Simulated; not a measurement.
# Mg2Bi2Ca, PBE with spin-orbit coupling: a self-consistent calculation at fixed positions

Program: an electronic-structure code (development build), plane waves with its own PAW datasets. The cell matches entry 7221203 of the Crystallography Open Database, at 0.986 times its volume per atom.

## Input

Lengths are in Å, energies in eV and positions fractional. Keys for the starting density, mixing and convergence are left out.

```yaml
crystal:
  lattice:
    - [2.353972, 4.077198, 0.0]
    - [-2.353972, 4.077198, 0.0]
    - [0.0, 0.0, 7.644187]
  atoms:
    - { symbol: Mg, position: [0.3333, 0.3334, 0.6299] }
    - { symbol: Mg, position: [0.6667, 0.6666, 0.3701] }
    - { symbol: Bi, position: [0.3333, 0.3334, 0.2422] }
    - { symbol: Bi, position: [0.6667, 0.6666, 0.7578] }
    - { symbol: Ca, position: [0.0, 0.0, 0.0] }
kpoints:
  mp_grid: { grid: [5, 5, 3], shift: [0.0, 0.0, 0.0] }
magnetization:
  noncollinear: true
  spin_orbit: true
scf:
  occupations: { method: fermi_dirac, width: 0.0356 }
hamiltonian:
  pseudopotentials: { kind: paw_fr }
  xc: pbe
basis:
  ecutwfc: 420
```

## Result

- Free energy: -30543.9905 eV per cell, -6108.7981 eV per atom (its zero depends on the PAW datasets)
- Energy extrapolated to zero smearing: -30543.9896 eV per cell
- Valence electrons: 60
- k-points at the start of the run: 24
- Spin: spinor wavefunctions, with every site's spin moment under 0.01 μB

Electrons near each atom are the smooth valence density's integral over a sphere (radii in Å: Mg 1.40, Bi 1.40, Ca 1.40). The spheres may overlap, only waves up to 11 Å⁻¹ are summed, and the values aren't ionic charges.

| Atom | Electrons |
|---|---|
| Mg 1 | 8.89 |
| Mg 2 | 8.89 |
| Bi 3 | 13.11 |
| Bi 4 | 13.11 |
| Ca 5 | 8.38 |

Long-wave Fourier components of the smooth valence density, as its integral over the cell times exp(-iG·r), in electrons:

| h k l | d, Å | Re | Im |
|---|---|---|---|
| 0 0 1 | 7.644 | -2.53 | 0.00 |
| 0 1 0 | 4.077 | -11.5 | 0.00 |
| 1 0 0 | 4.077 | -11.5 | 0.00 |
| 1 1 0 | 4.077 | -11.5 | 0.00 |
| 0 0 2 | 3.822 | -14.2 | 0.00 |
| 0 1 1 | 3.598 | 4.27 | 0.00 |
| 0 1 -1 | 3.598 | 18.0 | 0.00 |
| 1 0 1 | 3.598 | 4.27 | 0.00 |
| 1 0 -1 | 3.598 | 17.9 | 0.00 |
| 1 1 1 | 3.598 | 17.9 | 0.00 |
| 1 1 -1 | 3.598 | 4.27 | 0.00 |
| 0 1 2 | 2.788 | -0.12 | 0.00 |
| 0 1 -2 | 2.788 | 25.9 | 0.00 |
| 1 0 2 | 2.788 | -0.14 | 0.00 |

This state isn't known to be the ground state.
